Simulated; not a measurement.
# PtSnHf, PBE: a self-consistent calculation at fixed positions

Program: an electronic-structure code (development build), plane waves with its own PAW datasets. The cell is disordered. It was generated, and needn't be a real material.

## Input

Lengths are in Å, energies in eV and positions fractional. Keys for the starting density, mixing and convergence are left out.

```yaml
crystal:
  lattice:
    - [4.652203, 0.071248, -0.877759]
    - [-0.090766, 3.885075, -0.148082]
    - [-0.813675, 0.685046, 4.087141]
  atoms:
    - { symbol: Pt, position: [0.908032, 0.926164, 0.384422] }
    - { symbol: Sn, position: [0.105071, 0.529778, 0.004185] }
    - { symbol: Hf, position: [0.506812, 0.221403, 0.695144] }
kpoints:
  mp_grid: { grid: [4, 5, 5], shift: [0.5, 0.5, 0.0] }
magnetization:
  spin_polarized: false
scf:
  occupations: { method: fermi_dirac }
  lower_state_search: "off"
hamiltonian:
  pseudopotentials: { kind: paw }
  xc: pbe
basis:
  ecutwfc: 420
```

## Result

- Free energy: -34269.1709 eV per cell, -11423.0570 eV per atom (its zero depends on the PAW datasets)
- Energy extrapolated to zero smearing: -34269.1331 eV per cell
- Valence electrons: 58
- k-points at the start of the run: 50
- Spin: not polarised

Electrons near each atom are the smooth valence density's integral over a sphere (radii in Å: Pt 1.40, Sn 1.40, Hf 1.40). The spheres may overlap, only waves up to 11 Å⁻¹ are summed, and the values aren't ionic charges.

| Atom | Electrons |
|---|---|
| Pt 1 | 16.92 |
| Sn 2 | 12.35 |
| Hf 3 | 23.72 |

Long-wave Fourier components of the smooth valence density, as the integral over the cell of the density times exp(-iG·r), in electrons:

| h k l | d, Å | Re | Im |
|---|---|---|---|
| 1 0 0 | 4.400 | -0.83 | 2.14 |
| 0 0 1 | 3.892 | -6.79 | 9.66 |
| 0 1 0 | 3.851 | 5.66 | -11.9 |
| 1 0 -1 | 3.663 | 2.35 | 14.2 |
| 1 1 0 | 2.973 | -2.24 | 32.4 |
| 0 1 1 | 2.950 | 2.93 | 0.33 |
| 1 -1 0 | 2.828 | -0.35 | -11.5 |
| 1 -1 -1 | 2.780 | -28.8 | 17.9 |
| 0 1 -1 | 2.565 | -31.0 | 6.00 |
| 1 1 -1 | 2.544 | 1.64 | -0.83 |
| 1 0 1 | 2.494 | 7.34 | -27.1 |
| 2 0 -1 | 2.316 | -11.5 | -22.1 |
| 1 1 1 | 2.216 | -14.4 | -9.05 |
| 2 0 0 | 2.200 | 17.8 | -0.03 |

This state isn't known to be the ground state.
